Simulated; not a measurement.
# FeGe7O16, r2SCAN +U: a self-consistent calculation at fixed positions

Program: an electronic-structure code (development build), plane waves with its own PAW datasets. The cell is a crystal's, with a point defect. It was generated, and needn't be a real material.

## Input

Lengths are in Å, energies in eV and positions fractional. Keys for the starting density, mixing and convergence are left out.

```yaml
crystal:
  lattice:
    - [4.45750554, 4.45750554, 0.0]
    - [-4.45750554, 4.45750554, 0.0]
    - [0.0, 0.0, 5.88390731]
  atoms:
    - { symbol: Fe, position: [0.0, 0.0, 0.0], spin: 5.0 }
    - { symbol: Ge, position: [0.0, 0.0, 0.5] }
    - { symbol: Ge, position: [0.5, 0.5, 0.0] }
    - { symbol: Ge, position: [0.5, 0.5, 0.5] }
    - { symbol: Ge, position: [0.5, 0.0, 0.25] }
    - { symbol: Ge, position: [0.5, 0.0, 0.75] }
    - { symbol: Ge, position: [0.0, 0.5, 0.25] }
    - { symbol: Ge, position: [0.0, 0.5, 0.75] }
    - { symbol: O, position: [0.324875871, 0.0, 0.0] }
    - { symbol: O, position: [0.304, 0.0, 0.5] }
    - { symbol: O, position: [0.804, 0.5, 0.0] }
    - { symbol: O, position: [0.804, 0.5, 0.5] }
    - { symbol: O, position: [0.675124129, 0.0, 0.0] }
    - { symbol: O, position: [0.696, 0.0, 0.5] }
    - { symbol: O, position: [0.196, 0.5, 0.0] }
    - { symbol: O, position: [0.196, 0.5, 0.5] }
    - { symbol: O, position: [0.5, 0.696, 0.25] }
    - { symbol: O, position: [0.5, 0.696, 0.75] }
    - { symbol: O, position: [0.0, 0.209426793, 0.267126012] }
    - { symbol: O, position: [0.0, 0.209426793, 0.732873988] }
    - { symbol: O, position: [0.5, 0.304, 0.25] }
    - { symbol: O, position: [0.5, 0.304, 0.75] }
    - { symbol: O, position: [0.0, 0.790573207, 0.267126012] }
    - { symbol: O, position: [0.0, 0.790573207, 0.732873988] }
kpoints:
  mp_grid: { grid: [3, 3, 3], shift: [0.0, 0.0, 0.5] }
magnetization:
  spin_polarized: true
scf:
  occupations: { method: fermi_dirac, width: 0.0243 }
hamiltonian:
  pseudopotentials: { kind: paw }
  xc: r2scan
  hubbard:
    projectors: all-electron-ortho-atomic
    sites: [{ species: Fe, l: d, u_eff: 5.39 }]
basis:
  ecutwfc: 500
total_charge: -1
```

## Result

- Free energy: -43691.3820 eV per cell, -1820.4742 eV per atom (its zero depends on the PAW datasets)
- Energy extrapolated to zero smearing: -43691.3820 eV per cell
- Valence electrons: 211
- k-points at the start of the run: 8
- Spin: collinear

Electrons near each atom are the smooth valence density's integral over a sphere (radii in Å: Fe 1.40, Ge 1.40, O 0.95). The spheres may overlap, only waves up to 11 Å⁻¹ are summed, and the values aren't ionic charges. The spin moments are the program's own, from other spheres that don't overlap.

| Atom | Electrons | Spin moment, μB |
|---|---|---|
| Fe 1 | 15.43 | 4.12 |
| Ge 2 | 14.23 | 0.00 |
| Ge 3 | 14.11 | 0.00 |
| Ge 4 | 14.12 | 0.00 |
| Ge 5 | 14.43 | 0.00 |
| Ge 6 | 14.43 | 0.00 |
| Ge 7 | 14.43 | 0.00 |
| Ge 8 | 14.43 | 0.00 |
| O 9 | 5.89 | 0.08 |
| O 10 | 5.84 | 0.00 |
| O 11 | 5.83 | 0.00 |
| O 12 | 5.85 | 0.01 |
| O 13 | 5.89 | 0.08 |
| O 14 | 5.84 | 0.00 |
| O 15 | 5.83 | 0.00 |
| O 16 | 5.85 | 0.01 |
| O 17 | 5.84 | 0.00 |
| O 18 | 5.84 | 0.00 |
| O 19 | 5.85 | 0.08 |
| O 20 | 5.85 | 0.08 |
| O 21 | 5.84 | 0.00 |
| O 22 | 5.84 | 0.00 |
| O 23 | 5.85 | 0.08 |
| O 24 | 5.85 | 0.08 |

Eigenvalues of the Hubbard occupation matrices (spin up; spin down):

- Fe 1 3d: 0.99 0.99 1.00 1.00 1.00; 0.03 0.07 0.07 0.25 0.25

Long-wave Fourier components of the smooth valence density, as its integral over the cell times exp(-iG·r), in electrons:

| h k l | d, Å | Re | Im |
|---|---|---|---|
| 0 1 0 | 6.304 | 0.15 | 0.00 |
| 1 0 0 | 6.304 | 0.69 | 0.00 |
| 0 0 1 | 5.884 | -0.48 | 0.00 |
| 1 1 0 | 4.457 | -1.15 | 0.00 |
| 1 -1 0 | 4.457 | -1.15 | 0.00 |
| 0 1 1 | 4.301 | 1.44 | 0.00 |
| 0 1 -1 | 4.301 | 1.44 | 0.00 |
| 1 0 1 | 4.301 | -1.74 | 0.00 |
| 1 0 -1 | 4.301 | -1.74 | 0.00 |
| 0 2 0 | 3.152 | 85.2 | 0.00 |
| 2 0 0 | 3.152 | 88.8 | 0.00 |
| 0 0 2 | 2.942 | 2.07 | 0.00 |
| 1 2 0 | 2.819 | -1.31 | 0.00 |
| 1 -2 0 | 2.819 | -1.31 | 0.00 |

This state isn't known to be the ground state.
